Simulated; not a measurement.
# Y2As4Ag2, a composed functional: a self-consistent calculation at fixed positions

Program: an electronic-structure code (development build), plane waves with its own PAW datasets. The cell is a known structure type with other elements put in, then strained and with its atoms displaced. It was generated, and needn't be a real material.

## Input

Lengths are in Å, energies in eV and positions fractional. Keys for the starting density, mixing and convergence are left out.

```yaml
crystal:
  lattice:
    - [3.933576, 0.003601, -0.001341]
    - [0.003601, 3.934842, -0.00345]
    - [-0.003407, -0.008769, 10.012929]
  atoms:
    - { symbol: "Y", position: [0.242652, 0.301224, 0.244729] }
    - { symbol: "Y", position: [0.802644, 0.682582, 0.776608] }
    - { symbol: As, position: [0.846926, 0.249861, 0.994218] }
    - { symbol: As, position: [0.254664, 0.736996, 0.013333] }
    - { symbol: As, position: [0.801962, 0.763885, 0.339485] }
    - { symbol: As, position: [0.200233, 0.26115, 0.65713] }
    - { symbol: Ag, position: [0.696095, 0.256277, 0.505174] }
    - { symbol: Ag, position: [0.210165, 0.734485, 0.520728] }
kpoints:
  mp_grid: { grid: [5, 5, 2], shift: [0.5, 0.5, 0.5] }
magnetization:
  spin_polarized: false
scf:
  occupations: { method: fermi_dirac }
  lower_state_search: "off"
hamiltonian:
  pseudopotentials: { kind: paw }
  xc:
    exchange: { pbe: { weight: 1.0, kappa: 1.061, mu: 0.1195 } }
    correlation: pbe
basis:
  ecutwfc: 420
```

## Result

- Free energy: -41822.0368 eV per cell, -5227.7546 eV per atom (its zero depends on the PAW datasets)
- Energy extrapolated to zero smearing: -41822.0046 eV per cell
- Valence electrons: 120
- k-points at the start of the run: 25
- Spin: not polarised

Electrons near each atom are the smooth valence density's integral over a sphere (radii in Å: Y 1.40, As 1.40, Ag 1.40). The spheres may overlap, only waves up to 11 Å⁻¹ are summed, and the values aren't ionic charges.

| Atom | Electrons |
|---|---|
| Y 1 | 8.95 |
| Y 2 | 9.01 |
| As 3 | 14.10 |
| As 4 | 14.07 |
| As 5 | 14.36 |
| As 6 | 14.63 |
| Ag 7 | 18.46 |
| Ag 8 | 18.57 |

Long-wave Fourier components of the smooth valence density, as its integral over the cell times exp(-iG·r), in electrons:

| h k l | d, Å | Re | Im |
|---|---|---|---|
| 0 0 1 | 10.013 | -21.2 | 1.97 |
| 0 0 2 | 5.006 | 30.8 | -4.51 |
| 0 1 0 | 3.935 | -7.82 | -0.36 |
| 1 0 0 | 3.934 | 15.0 | -2.86 |
| 0 1 -1 | 3.664 | -6.73 | 3.30 |
| 1 0 -1 | 3.662 | -1.95 | -2.90 |
| 1 0 1 | 3.660 | 9.65 | 1.48 |
| 0 1 1 | 3.660 | 7.60 | -1.14 |
| 0 0 3 | 3.338 | 12.8 | 6.39 |
| 0 1 -2 | 3.096 | 16.9 | -1.89 |
| 1 0 -2 | 3.094 | 24.2 | -1.94 |
| 1 0 2 | 3.092 | -24.8 | -0.90 |
| 0 1 2 | 3.091 | -14.5 | 0.81 |
| 1 1 0 | 2.784 | 12.5 | 5.01 |

This state isn't known to be the ground state.
